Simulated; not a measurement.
# B2Os3Lu, a composed functional: a self-consistent calculation at fixed positions

Program: an electronic-structure code (development build), plane waves with its own PAW datasets. The cell is strained, with displaced atoms. It was generated, and needn't be a real material.

## Input

Lengths are in Å, energies in eV and positions fractional. Keys for the starting density, mixing and convergence are left out.

```yaml
crystal:
  lattice:
    - [5.437131, -0.004485, 0.010581]
    - [-2.72245, 4.737902, -0.008639]
    - [0.005943, -0.002172, 3.048955]
  atoms:
    - { symbol: B, position: [0.322851, 0.675099, 0.996057] }
    - { symbol: B, position: [0.643018, 0.335839, 0.074582] }
    - { symbol: Os, position: [0.512109, 0.044193, 0.498347] }
    - { symbol: Os, position: [0.485029, 0.448732, 0.507687] }
    - { symbol: Os, position: [0.027035, 0.512581, 0.48811] }
    - { symbol: Lu, position: [0.041093, 0.027492, 0.009743] }
kpoints:
  mp_grid: { grid: [2, 2, 4], shift: [0, 0, 0] }
magnetization:
  spin_polarized: false
scf:
  occupations: { method: fermi_dirac }
hamiltonian:
  pseudopotentials: { kind: paw }
  xc:
    exchange: pbe
    correlation: pbe
    exx: [{ coeff: 0.192, omega: 0.627 }, { coeff: 0.074 }]
basis:
  ecutwfc: 420
```

## Result

The hybrid ran on the mesh above. Its free energy and density were then corrected to a 4×4×6 mesh, by adding the change that a PBE run showed between the two meshes.

- Free energy: -49197.1506 eV per cell, -8199.5251 eV per atom (its zero depends on the PAW datasets)
- Valence electrons: 79
- k-points at the start of the run: 12
- Spin: not polarised

Electrons near each atom are the smooth valence density's integral over a sphere (radii in Å: B 1.15, Os 1.40, Lu 1.40). The spheres may overlap, only waves up to 11 Å⁻¹ are summed, and the values aren't ionic charges.

| Atom | Electrons |
|---|---|
| B 1 | 3.23 |
| B 2 | 4.07 |
| Os 3 | 15.59 |
| Os 4 | 15.69 |
| Os 5 | 15.32 |
| Lu 6 | 23.05 |

Long-wave Fourier components of the smooth valence density, as its integral over the cell times exp(-iG·r), in electrons:

| h k l | d, Å | Re | Im |
|---|---|---|---|
| 0 1 0 | 4.736 | 6.19 | -10.0 |
| 1 -1 0 | 4.719 | 6.24 | -6.36 |
| 1 0 0 | 4.712 | 5.35 | -7.99 |
| 0 0 1 | 3.049 | -7.65 | -2.12 |
| 1 -2 0 | 2.732 | 12.3 | 2.27 |
| 1 1 0 | 2.728 | 8.80 | 1.71 |
| 2 -1 0 | 2.719 | 9.44 | -0.48 |
| 1 -1 1 | 2.566 | 21.5 | 1.42 |
| 0 1 -1 | 2.565 | 22.3 | 1.89 |
| 1 0 1 | 2.563 | 21.7 | -4.11 |
| 0 1 1 | 2.562 | 21.2 | 0.84 |
| 1 0 -1 | 2.557 | 21.3 | -1.30 |
| 1 -1 -1 | 2.556 | 22.5 | 0.95 |
| 0 2 0 | 2.368 | 30.4 | -5.51 |

This state isn't known to be the ground state.
